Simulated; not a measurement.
# Ge4Li2Fe4, r2SCAN: a self-consistent calculation at fixed positions

Program: an electronic-structure code (development build), plane waves with its own PAW datasets. The cell is a known structure type with other elements put in, at an estimated volume. It was generated, and needn't be a real material.

## Input

Lengths are in Å, energies in eV and positions fractional. Keys for the starting density, mixing and convergence are left out.

```yaml
crystal:
  lattice:
    - [4.928834, 0.0, 0.0]
    - [0.0, 3.93079, 0.0]
    - [0.0, 0.0, 6.710066]
  atoms:
    - { symbol: Ge, position: [0.25, 0.5, 0.803] }
    - { symbol: Ge, position: [0.75, 0.5, 0.197] }
    - { symbol: Li, position: [0.0, 0.0, 0.0] }
    - { symbol: Li, position: [0.5, 0.0, 0.0] }
    - { symbol: Fe, position: [0.25, 0.5, 0.154] }
    - { symbol: Fe, position: [0.75, 0.5, 0.846] }
    - { symbol: Fe, position: [0.0, 0.5, 0.5] }
    - { symbol: Fe, position: [0.5, 0.5, 0.5] }
    - { symbol: Ge, position: [0.25, 0.0, 0.374] }
    - { symbol: Ge, position: [0.75, 0.0, 0.626] }
kpoints:
  mp_grid: { grid: [4, 5, 3], shift: [0.5, 0.5, 0.5] }
magnetization:
  spin_polarized: false
scf:
  occupations: { method: fermi_dirac, width: 0.039 }
  lower_state_search: "off"
hamiltonian:
  pseudopotentials: { kind: paw }
  xc: r2scan
basis:
  ecutwfc: 500
```

## Result

- Free energy: -35564.1979 eV per cell, -3556.4198 eV per atom (its zero depends on the PAW datasets)
- Energy extrapolated to zero smearing: -35564.1722 eV per cell
- Valence electrons: 126
- k-points at the start of the run: 12
- Spin: not polarised

Electrons near each atom are the smooth valence density's integral over a sphere (radii in Å: Ge 1.40, Li 1.40, Fe 1.40). The spheres may overlap, only waves up to 11 Å⁻¹ are summed, and the values aren't ionic charges.

| Atom | Electrons |
|---|---|
| Ge 1 | 13.28 |
| Ge 2 | 13.28 |
| Li 3 | 3.28 |
| Li 4 | 3.28 |
| Fe 5 | 16.02 |
| Fe 6 | 16.02 |
| Fe 7 | 16.27 |
| Fe 8 | 16.27 |
| Ge 9 | 13.20 |
| Ge 10 | 13.20 |

Long-wave Fourier components of the smooth valence density, as its integral over the cell times exp(-iG·r), in electrons:

| h k l | d, Å | Re | Im |
|---|---|---|---|
| 0 0 1 | 6.710 | -17.2 | 0.00 |
| 1 0 1 | 3.972 | -16.5 | 0.00 |
| 1 0 -1 | 3.972 | 16.5 | 0.00 |
| 0 1 0 | 3.931 | -48.0 | 0.00 |
| 0 1 1 | 3.392 | -6.57 | 0.00 |
| 0 1 -1 | 3.392 | -6.57 | 0.00 |
| 0 0 2 | 3.355 | 3.45 | 0.00 |
| 1 1 1 | 2.794 | -12.7 | 0.00 |
| 1 1 -1 | 2.794 | 12.7 | 0.00 |
| 1 -1 1 | 2.794 | -12.7 | 0.00 |
| 1 -1 -1 | 2.794 | 12.7 | 0.00 |
| 1 0 2 | 2.773 | 9.20 | 0.00 |
| 1 0 -2 | 2.773 | -9.20 | 0.00 |
| 0 1 2 | 2.552 | 3.73 | 0.00 |

This state isn't known to be the ground state.
